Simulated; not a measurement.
# Be2K2F8Pb, PBE: a self-consistent calculation at fixed positions

Program: an electronic-structure code (development build), plane waves with its own PAW datasets. The cell is strained, with displaced atoms. It was generated, and needn't be a real material.

## Input

Lengths are in Å, energies in eV and positions fractional. Keys for the starting density, mixing and convergence are left out.

```yaml
crystal:
  lattice:
    - [5.494924, -0.080394, 0.073698]
    - [-2.817085, 4.597365, -0.165219]
    - [-2.67835, 1.373567, 6.601728]
  atoms:
    - { symbol: Be, position: [0.401499, 0.595401, 0.20321] }
    - { symbol: Be, position: [0.644005, 0.432597, 0.800086] }
    - { symbol: K, position: [0.224283, 0.827682, 0.608776] }
    - { symbol: K, position: [0.851007, 0.246616, 0.404379] }
    - { symbol: F, position: [0.326606, 0.636667, 0.008358] }
    - { symbol: F, position: [0.643432, 0.288773, 0.011467] }
    - { symbol: Pb, position: [0.014022, 0.998491, 0.013527] }
    - { symbol: F, position: [0.261353, 0.712283, 0.2944] }
    - { symbol: F, position: [0.267542, 0.270403, 0.301083] }
    - { symbol: F, position: [0.728667, 0.69211, 0.280625] }
    - { symbol: F, position: [0.741345, 0.248283, 0.702463] }
    - { symbol: F, position: [0.261491, 0.298731, 0.697103] }
    - { symbol: F, position: [0.733613, 0.769653, 0.705647] }
kpoints:
  mp_grid: { grid: [4, 4, 3], shift: [0.0, 0.5, 0.5] }
magnetization:
  spin_polarized: false
scf:
  occupations: { method: fermi_dirac }
  lower_state_search: "off"
hamiltonian:
  pseudopotentials: { kind: paw }
  xc: pbe
basis:
  ecutwfc: 420
```

## Result

- Free energy: -21648.5528 eV per cell, -1665.2733 eV per atom (its zero depends on the PAW datasets)
- Energy extrapolated to zero smearing: -21648.5528 eV per cell
- Valence electrons: 92
- k-points at the start of the run: 24
- Spin: not polarised

Electrons near each atom are the smooth valence density's integral over a sphere (radii in Å: Be 1.31, K 1.40, F 0.96, Pb 1.40). The spheres may overlap, only waves up to 11 Å⁻¹ are summed, and the values aren't ionic charges.

| Atom | Electrons |
|---|---|
| Be 1 | 7.76 |
| Be 2 | 4.65 |
| K 3 | 7.88 |
| K 4 | 7.94 |
| F 5 | 6.86 |
| F 6 | 6.77 |
| Pb 7 | 11.71 |
| F 8 | 6.76 |
| F 9 | 6.79 |
| F 10 | 6.79 |
| F 11 | 6.73 |
| F 12 | 6.73 |
| F 13 | 6.75 |

Long-wave Fourier components of the smooth valence density, as its integral over the cell times exp(-iG·r), in electrons:

| h k l | d, Å | Re | Im |
|---|---|---|---|
| 0 0 1 | 6.672 | 2.32 | -1.56 |
| 1 -1 -1 | 4.581 | 4.55 | 0.03 |
| 1 0 0 | 4.517 | 3.24 | -2.68 |
| 0 1 0 | 4.491 | 0.22 | -2.27 |
| 1 -1 0 | 4.389 | 6.24 | 3.21 |
| 1 0 -1 | 4.222 | 5.46 | 1.37 |
| 0 1 1 | 4.059 | 7.34 | 5.63 |
| 0 1 -1 | 3.463 | -2.77 | -3.54 |
| 1 0 1 | 3.393 | -6.77 | -0.80 |
| 1 -1 -2 | 3.365 | -4.90 | -0.76 |
| 0 0 2 | 3.336 | -7.60 | -4.28 |
| 1 -1 1 | 3.145 | 8.94 | -2.21 |
| 1 0 -2 | 3.041 | 8.25 | -3.13 |
| 0 1 2 | 2.926 | 11.5 | -6.87 |

This state isn't known to be the ground state.
